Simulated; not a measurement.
# Cd2Sn2Li4S8, r2SCAN: a self-consistent calculation at fixed positions

Program: an electronic-structure code (development build), plane waves with its own PAW datasets. The cell is a known structure type with other elements put in, at an estimated volume. It was generated, and needn't be a real material.

## Input

Lengths are in Å, energies in eV and positions fractional. Keys for the starting density, mixing and convergence are left out.

```yaml
crystal:
  lattice:
    - [7.99411, 0.0, 0.0]
    - [0.0, 7.077062, 0.0]
    - [0.0, 0.0, 6.580103]
  atoms:
    - { symbol: Cd, position: [0.0, 0.85255, 0.37172] }
    - { symbol: Cd, position: [0.5, 0.14745, 0.87172] }
    - { symbol: Sn, position: [0.5, 0.82613, 0.37507] }
    - { symbol: Sn, position: [0.0, 0.17387, 0.87507] }
    - { symbol: Li, position: [0.7546, 0.6689, 0.877] }
    - { symbol: Li, position: [0.7454, 0.3311, 0.377] }
    - { symbol: Li, position: [0.2454, 0.6689, 0.877] }
    - { symbol: Li, position: [0.2546, 0.3311, 0.377] }
    - { symbol: S, position: [0.0, 0.86589, 0.77174] }
    - { symbol: S, position: [0.5, 0.13411, 0.27174] }
    - { symbol: S, position: [0.72929, 0.66872, 0.25376] }
    - { symbol: S, position: [0.77071, 0.33128, 0.75376] }
    - { symbol: S, position: [0.27071, 0.66872, 0.25376] }
    - { symbol: S, position: [0.22929, 0.33128, 0.75376] }
    - { symbol: S, position: [0.5, 0.80719, 0.72108] }
    - { symbol: S, position: [0.0, 0.19281, 0.22108] }
kpoints:
  mp_grid: { grid: [3, 3, 3], shift: [0.0, 0.5, 0.0] }
magnetization:
  spin_polarized: false
scf:
  occupations: { method: fermi_dirac }
  lower_state_search: "off"
hamiltonian:
  pseudopotentials: { kind: paw }
  xc: r2scan
basis:
  ecutwfc: 500
```

## Result

- Free energy: -36695.9224 eV per cell, -2293.4951 eV per atom (its zero depends on the PAW datasets)
- Energy extrapolated to zero smearing: -36695.9224 eV per cell
- Valence electrons: 128
- k-points at the start of the run: 8
- Spin: not polarised

Electrons near each atom are the smooth valence density's integral over a sphere (radii in Å: Cd 1.40, Sn 1.40, Li 1.40, S 1.32). The spheres may overlap, only waves up to 11 Å⁻¹ are summed, and the values aren't ionic charges.

| Atom | Electrons |
|---|---|
| Cd 1 | 18.60 |
| Cd 2 | 18.60 |
| Sn 3 | 12.67 |
| Sn 4 | 12.67 |
| Li 5 | 2.71 |
| Li 6 | 2.71 |
| Li 7 | 2.71 |
| Li 8 | 2.71 |
| S 9 | 5.45 |
| S 10 | 5.45 |
| S 11 | 5.44 |
| S 12 | 5.44 |
| S 13 | 5.44 |
| S 14 | 5.44 |
| S 15 | 5.46 |
| S 16 | 5.46 |

Long-wave Fourier components of the smooth valence density, as its integral over the cell times exp(-iG·r), in electrons:

| h k l | d, Å | Re | Im |
|---|---|---|---|
| 0 1 0 | 7.077 | 28.7 | 0.00 |
| 1 1 0 | 5.299 | 0.00 | 3.85 |
| 1 -1 0 | 5.299 | 0.00 | -3.85 |
| 1 0 1 | 5.080 | -4.75 | -6.27 |
| 1 0 -1 | 5.080 | -4.75 | 6.27 |
| 0 1 1 | 4.819 | 28.0 | -27.4 |
| 0 1 -1 | 4.819 | -28.0 | -27.4 |
| 1 1 1 | 4.127 | -5.48 | -5.83 |
| 1 1 -1 | 4.127 | -5.48 | 5.83 |
| 1 -1 1 | 4.127 | -5.48 | -5.83 |
| 1 -1 -1 | 4.127 | -5.48 | 5.83 |
| 2 0 0 | 3.997 | 42.7 | 0.00 |
| 0 2 0 | 3.538 | -36.0 | 0.00 |
| 2 1 0 | 3.480 | 42.9 | 0.00 |

This state isn't known to be the ground state.
